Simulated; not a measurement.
# La2Co4B4, r2SCAN +U: a self-consistent calculation at fixed positions

Program: an electronic-structure code (development build), plane waves with its own PAW datasets. The cell is a crystal's, with a point defect. It was generated, and needn't be a real material.

## Input

Lengths are in Å, energies in eV and positions fractional. Keys for the starting density, mixing and convergence are left out.

```yaml
crystal:
  lattice:
    - [-0.027016, 7.482293, -0.23752]
    - [3.710371, -0.013508, -0.066676]
    - [1.942615, 2.031575, -5.243442]
  atoms:
    - { symbol: La, position: [0.991546, 0.012885, 0.027064] }
    - { symbol: La, position: [0.529614, 0.000868, 0.953063] }
    - { symbol: Co, position: [0.36267, 0.274501, 0.505636] }
    - { symbol: Co, position: [0.928948, 0.290775, 0.455992] }
    - { symbol: Co, position: [0.14796, 0.659398, 0.520266] }
    - { symbol: B, position: [0.589408, 0.739594, 0.492419] }
    - { symbol: B, position: [0.18118, 0.420545, 0.279202] }
    - { symbol: Co, position: [0.693258, 0.35682, 0.213844] }
    - { symbol: B, position: [0.279812, 0.57502, 0.773912] }
    - { symbol: B, position: [0.810929, 0.598528, 0.7999] }
kpoints:
  mp_grid: { grid: [3, 5, 4], shift: [0.0, 0.5, 0.0] }
magnetization:
  spin_polarized: false
scf:
  occupations: { method: fermi_dirac, width: 0.1445 }
  lower_state_search: "off"
hamiltonian:
  pseudopotentials: { kind: paw }
  xc: r2scan
  hubbard:
    projectors: all-electron-ortho-atomic
    sites: [{ species: Co, l: d, u: 6.16, j: 0.8 }]
basis:
  ecutwfc: 500
```

## Result

- Free energy: -33661.1068 eV per cell, -3366.1107 eV per atom (its zero depends on the PAW datasets)
- Energy extrapolated to zero smearing: -33660.9126 eV per cell
- Valence electrons: 102
- k-points at the start of the run: 31
- Spin: not polarised

Electrons near each atom are the smooth valence density's integral over a sphere (radii in Å: La 1.40, Co 1.39, B 1.15). The spheres may overlap, only waves up to 11 Å⁻¹ are summed, and the values aren't ionic charges.

| Atom | Electrons |
|---|---|
| La 1 | 8.37 |
| La 2 | 8.29 |
| Co 3 | 17.01 |
| Co 4 | 17.03 |
| Co 5 | 17.34 |
| B 6 | 2.37 |
| B 7 | 3.12 |
| Co 8 | 17.05 |
| B 9 | 2.61 |
| B 10 | 2.53 |

Eigenvalues of the Hubbard occupation matrices (for one spin):

- Co 3 3d: 0.49 0.80 0.83 0.89 0.95
- Co 4 3d: 0.52 0.79 0.85 0.88 0.94
- Co 5 3d: 0.58 0.71 0.82 0.91 0.94
- Co 8 3d: 0.63 0.73 0.84 0.87 0.93

Long-wave Fourier components of the smooth valence density, as its integral over the cell times exp(-iG·r), in electrons:

| h k l | d, Å | Re | Im |
|---|---|---|---|
| 1 0 0 | 6.880 | 7.59 | -2.06 |
| 1 0 1 | 5.221 | 4.34 | 20.3 |
| 0 0 1 | 5.140 | -28.7 | -13.5 |
| 2 0 1 | 3.586 | -3.20 | -5.80 |
| 0 1 1 | 3.530 | 2.97 | 18.3 |
| 1 0 -1 | 3.508 | -24.8 | 20.0 |
| 0 1 0 | 3.448 | -15.8 | -23.6 |
| 2 0 0 | 3.440 | -1.23 | -0.33 |
| 1 1 1 | 3.300 | -3.92 | -22.9 |
| 1 -1 0 | 3.288 | -16.4 | -4.83 |
| 1 -1 -1 | 3.003 | 13.9 | -10.1 |
| 1 1 0 | 2.912 | 8.55 | 5.67 |
| 1 0 2 | 2.796 | 10.1 | -18.3 |
| 1 1 2 | 2.659 | -3.59 | 3.85 |

This state isn't known to be the ground state.
